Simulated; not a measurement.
# VH6, r2SCAN: a self-consistent calculation at fixed positions

Program: an electronic-structure code (development build), plane waves with its own PAW datasets. The system is an isolated atom, molecule or cluster in a periodic box.

## Input

Lengths are in Å, energies in eV and positions fractional. Keys for the starting density, mixing and convergence are left out.

```yaml
crystal:
  lattice:
    - [12.689934, 0.0, 0.0]
    - [0.0, 13.059636, 0.0]
    - [0.0, 0.0, 13.067289]
  atoms:
    - { symbol: V, position: [0.494919939, 0.504557436, 0.500002788], spin: 2 }
    - { symbol: H, position: [0.436826487, 0.456771419, 0.388386918] }
    - { symbol: H, position: [0.437556413, 0.611385483, 0.493485662] }
    - { symbol: H, position: [0.563838654, 0.537811901, 0.611613082] }
    - { symbol: H, position: [0.569387029, 0.388614517, 0.519343051] }
    - { symbol: H, position: [0.600063802, 0.545155045, 0.418986898] }
    - { symbol: H, position: [0.399936198, 0.455297531, 0.575055754] }
kpoints:
  mp_grid: { grid: [1, 1, 1], shift: [0.0, 0.0, 0.0] }
magnetization:
  spin_polarized: true
scf:
  occupations: { method: gaussian, width: 0.0174 }
hamiltonian:
  pseudopotentials: { kind: paw }
  xc: r2scan
basis:
  ecutwfc: 500
```

## Result

- Free energy: -3003.6947 eV per cell, -429.0992 eV per atom (its zero depends on the PAW datasets)
- Energy extrapolated to zero smearing: -3003.6947 eV per cell
- Valence electrons: 19
- k-points at the start of the run: 1
- Spin: collinear
- Total spin moment of the cell: about 1.0 μB

Electrons near each atom are the smooth valence density's integral over a sphere (radii in Å: V 1.40, H 0.66). The spheres may overlap, only waves up to 11 Å⁻¹ are summed, and the values aren't ionic charges. The spin moments are the program's own, from other spheres that don't overlap.

| Atom | Electrons | Spin moment, μB |
|---|---|---|
| V 1 | 12.24 | -0.61 |
| H 2 | 0.61 | 0.18 |
| H 3 | 0.68 | 0.12 |
| H 4 | 0.60 | 0.21 |
| H 5 | 0.53 | 0.40 |
| H 6 | 0.59 | 0.21 |
| H 7 | 0.64 | 0.13 |

Long-wave Fourier components of the smooth valence density, as its integral over the cell times exp(-iG·r), in electrons:

| h k l | d, Å | Re | Im |
|---|---|---|---|
| 0 0 1 | 13.067 | -17.7 | 0.04 |
| 0 1 0 | 13.060 | -17.9 | 0.32 |
| 1 0 0 | 12.690 | -17.7 | -0.35 |
| 0 1 1 | 9.237 | 16.7 | -0.36 |
| 0 1 -1 | 9.237 | 16.6 | -0.30 |
| 1 0 1 | 9.104 | 16.6 | 0.32 |
| 1 0 -1 | 9.104 | 16.5 | 0.40 |
| 1 1 0 | 9.101 | 16.7 | 0.01 |
| 1 -1 0 | 9.101 | 16.7 | 0.66 |
| 1 1 1 | 7.468 | -15.7 | 0.06 |
| 1 1 -1 | 7.468 | -15.6 | -0.07 |
| 1 -1 1 | 7.468 | -15.6 | -0.68 |
| 1 -1 -1 | 7.468 | -15.6 | -0.67 |
| 0 0 2 | 6.534 | 14.5 | -0.12 |

This state isn't known to be the ground state.
